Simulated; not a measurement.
# Bi3BaRb2Sb2, PBEsol: a self-consistent calculation at fixed positions

Program: an electronic-structure code (development build), plane waves with its own PAW datasets. The cell is a stack of two films. It was generated, and needn't be a real material.

## Input

Lengths are in Å, energies in eV and positions fractional. Keys for the starting density, mixing and convergence are left out.

```yaml
crystal:
  lattice:
    - [4.925669, -0.002857, -0.011109]
    - [0.002857, -4.892388, 0.043405]
    - [-0.028037, -0.109547, 12.355689]
  atoms:
    - { symbol: Bi, position: [0.001263, 0.868408, 0.123713] }
    - { symbol: Bi, position: [0.555143, 0.908508, 0.310426] }
    - { symbol: Bi, position: [0.506826, 0.336793, 0.099722] }
    - { symbol: Ba, position: [0.029589, 0.32415, 0.297064] }
    - { symbol: Rb, position: [0.142675, 0.713759, 0.585888] }
    - { symbol: Rb, position: [0.593584, 0.267348, 0.858575] }
    - { symbol: Sb, position: [0.576987, 0.221606, 0.571083] }
    - { symbol: Sb, position: [0.158087, 0.76323, 0.861496] }
kpoints:
  mp_grid: { grid: [4, 4, 2], shift: [0.0, 0.5, 0.5] }
magnetization:
  spin_polarized: false
scf:
  occupations: { method: gaussian, width: 0.0985 }
  lower_state_search: "off"
hamiltonian:
  pseudopotentials: { kind: paw }
  xc: pbesol
basis:
  ecutwfc: 420
```

## Result

- Free energy: -61838.1794 eV per cell, -7729.7724 eV per atom (its zero depends on the PAW datasets)
- Energy extrapolated to zero smearing: -61838.1575 eV per cell
- Valence electrons: 103
- k-points at the start of the run: 16
- Spin: not polarised

Electrons near each atom are the smooth valence density's integral over a sphere (radii in Å: Bi 1.40, Ba 1.40, Rb 1.40, Sb 1.40). The spheres may overlap, only waves up to 11 Å⁻¹ are summed, and the values aren't ionic charges.

| Atom | Electrons |
|---|---|
| Bi 1 | 12.80 |
| Bi 2 | 12.88 |
| Bi 3 | 12.81 |
| Ba 4 | 7.48 |
| Rb 5 | 7.50 |
| Rb 6 | 7.54 |
| Sb 7 | 12.99 |
| Sb 8 | 12.99 |

Long-wave Fourier components of the smooth valence density, as its integral over the cell times exp(-iG·r), in electrons:

| h k l | d, Å | Re | Im |
|---|---|---|---|
| 0 0 1 | 12.354 | 8.17 | -12.4 |
| 0 0 2 | 6.177 | -3.29 | -8.33 |
| 1 0 0 | 4.926 | -10.0 | -2.78 |
| 0 1 0 | 4.892 | 9.62 | -0.85 |
| 1 0 -1 | 4.582 | 0.44 | -6.91 |
| 0 1 1 | 4.576 | -4.12 | -1.23 |
| 1 0 1 | 4.568 | 15.6 | -4.47 |
| 0 1 -1 | 4.521 | -0.87 | 13.8 |
| 0 0 3 | 4.118 | -13.6 | 15.3 |
| 0 1 2 | 3.869 | -15.8 | -4.90 |
| 1 0 -2 | 3.860 | -9.08 | -0.92 |
| 1 0 2 | 3.843 | -0.18 | 1.85 |
| 0 1 -2 | 3.802 | 5.56 | -10.0 |
| 1 1 0 | 3.473 | 17.6 | 30.4 |

This state isn't known to be the ground state.
